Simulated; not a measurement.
# Ge2Os2, LDA: a self-consistent calculation at fixed positions

Program: an electronic-structure code (development build), plane waves with its own PAW datasets. The cell is a known structure type with other elements put in, at an estimated volume. It was generated, and needn't be a real material.

## Input

Lengths are in Å, energies in eV and positions fractional. Keys for the starting density, mixing and convergence are left out.

```yaml
crystal:
  lattice:
    - [3.846325, 4.79174272, 0.0]
    - [3.846325, -4.79174272, 0.0]
    - [0.0, 0.0, -7.04110469]
  atoms:
    - { symbol: Ge, position: [0.41, 0.59, 0.75] }
    - { symbol: Ge, position: [0.59, 0.41, 0.25] }
    - { symbol: Os, position: [0.1418, 0.8582, 0.75], spin: 2, spin_axis: [1.0, 0.0, 0.0] }
    - { symbol: Os, position: [0.8582, 0.1418, 0.25], spin: 2, spin_axis: [1.0, 0.0, 0.0] }
kpoints:
  mp_grid: { grid: [3, 3, 3], shift: [0.5, 0.5, 0.0] }
magnetization:
  noncollinear: true
  spin_orbit: false
  spin_spiral: { q: [0.25, 0.0, 0.0] }
scf:
  occupations: { method: fermi_dirac, width: 0.0694 }
hamiltonian:
  pseudopotentials: { kind: paw }
  xc: lda
basis:
  ecutwfc: 420
```

## Result

- Free energy: -30649.0352 eV per cell, -7662.2588 eV per atom (its zero depends on the PAW datasets)
- Energy extrapolated to zero smearing: -30648.9635 eV per cell
- Valence electrons: 60
- k-points at the start of the run: 10
- Spin: spinor wavefunctions

Electrons near each atom are the smooth valence density's integral over a sphere (radii in Å: Ge 1.40, Os 1.40). The spheres may overlap, only waves up to 11 Å⁻¹ are summed, and the values aren't ionic charges. The spin moments are the program's own, under a smooth weight round each atom that overlaps its neighbours', so an atom can show some of a neighbour's spin and they needn't add up to the total. Each is in the spiral's frame at its atom.

| Atom | Electrons | Spin moment (x, y, z), μB |
|---|---|---|
| Ge 1 | 12.44 | -0.09, 0.15, 0.00 |
| Ge 2 | 12.44 | -0.09, -0.15, 0.00 |
| Os 3 | 14.23 | 1.54, -1.05, 0.00 |
| Os 4 | 14.23 | 1.54, 1.05, 0.00 |

Long-wave Fourier components of the smooth valence density, as its integral over the cell times exp(-iG·r), in electrons:

| h k l | d, Å | Re | Im |
|---|---|---|---|
| 0 1 0 | 5.999 | -3.84 | 0.00 |
| 1 0 0 | 5.999 | -3.84 | 0.00 |
| 1 -1 0 | 4.792 | 4.20 | 0.00 |
| 0 1 1 | 4.566 | -31.5 | 0.00 |
| 0 1 -1 | 4.566 | 31.5 | 0.00 |
| 1 0 1 | 4.566 | 31.5 | 0.00 |
| 1 0 -1 | 4.566 | -31.5 | 0.00 |
| 1 -1 1 | 3.961 | 2.29 | 0.00 |
| 1 -1 -1 | 3.961 | -2.29 | 0.00 |
| 1 1 0 | 3.846 | 43.8 | 0.00 |
| 0 0 2 | 3.521 | -41.6 | 0.00 |
| 0 1 2 | 3.036 | 4.94 | 0.00 |
| 0 1 -2 | 3.036 | 4.94 | 0.00 |
| 1 0 2 | 3.036 | 4.95 | 0.00 |

This state isn't known to be the ground state.
